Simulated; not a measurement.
# VF6Cs2Tl, LDA +U: a self-consistent calculation at fixed positions

Program: an electronic-structure code (development build), plane waves with its own PAW datasets. The cell is disordered. It was generated, and needn't be a real material.

## Input

Lengths are in Å, energies in eV and positions fractional. Keys for the starting density, mixing and convergence are left out.

```yaml
crystal:
  lattice:
    - [5.691885, 0.23748, -0.905536]
    - [0.443095, 6.149393, -0.64989]
    - [1.4313, 0.816891, 5.636231]
  atoms:
    - { symbol: V, position: [0.918962, 0.004826, 0.283983] }
    - { symbol: F, position: [0.83612, 0.868922, 0.694444] }
    - { symbol: F, position: [0.714161, 0.436672, 0.738316] }
    - { symbol: F, position: [0.895073, 0.388186, 0.399304] }
    - { symbol: F, position: [0.113037, 0.657514, 0.419188] }
    - { symbol: F, position: [0.968856, 0.743956, 0.937239] }
    - { symbol: F, position: [0.882884, 0.639393, 0.254982] }
    - { symbol: Cs, position: [0.369086, 0.231098, 0.513115] }
    - { symbol: Cs, position: [0.457083, 0.767035, 0.030613] }
    - { symbol: Tl, position: [0.076796, 0.377099, 0.029497] }
kpoints:
  mp_grid: { grid: [3, 3, 3], shift: [0.5, 0.0, 0.5] }
magnetization:
  spin_polarized: false
scf:
  occupations: { method: methfessel_paxton, width: 0.1743 }
  lower_state_search: "off"
hamiltonian:
  pseudopotentials: { kind: paw }
  xc: lda
  hubbard:
    projectors: all-electron-ortho-atomic
    sites: [{ species: V, l: d, u_eff: 2.53 }]
basis:
  ecutwfc: 420
```

## Result

- Free energy: -29767.6726 eV per cell, -2976.7673 eV per atom (its zero depends on the PAW datasets)
- Energy extrapolated to zero smearing: -29767.6710 eV per cell
- Valence electrons: 86
- k-points at the start of the run: 14
- Spin: not polarised

Electrons near each atom are the smooth valence density's integral over a sphere (radii in Å: V 1.40, F 0.96, Cs 1.40, Tl 1.40). The spheres may overlap, only waves up to 11 Å⁻¹ are summed, and the values aren't ionic charges.

| Atom | Electrons |
|---|---|
| V 1 | 11.45 |
| F 2 | 6.56 |
| F 3 | 6.58 |
| F 4 | 6.61 |
| F 5 | 6.63 |
| F 6 | 6.60 |
| F 7 | 6.69 |
| Cs 8 | 6.68 |
| Cs 9 | 6.69 |
| Tl 10 | 11.28 |

Eigenvalues of the Hubbard occupation matrices (for one spin):

- V 1 3d: 0.03 0.08 0.12 0.56 0.95

Long-wave Fourier components of the smooth valence density, as its integral over the cell times exp(-iG·r), in electrons:

| h k l | d, Å | Re | Im |
|---|---|---|---|
| 0 1 0 | 6.143 | -10.0 | 7.50 |
| 0 0 1 | 5.840 | -0.08 | -11.6 |
| 1 0 0 | 5.698 | 32.0 | 11.8 |
| 1 1 0 | 4.461 | -9.53 | 7.77 |
| 0 1 1 | 4.327 | -2.31 | 4.35 |
| 1 0 1 | 4.274 | -2.33 | -18.9 |
| 0 1 -1 | 4.144 | -3.38 | 8.27 |
| 1 -1 0 | 3.942 | 1.09 | -4.28 |
| 1 0 -1 | 3.908 | 4.41 | 11.0 |
| 1 1 1 | 3.732 | -5.85 | -6.08 |
| 1 1 -1 | 3.384 | -6.07 | -6.59 |
| 1 -1 1 | 3.321 | 8.09 | 12.2 |
| 1 -1 -1 | 3.217 | -5.79 | 4.06 |
| 0 2 0 | 3.071 | -2.12 | 10.5 |

This state isn't known to be the ground state.
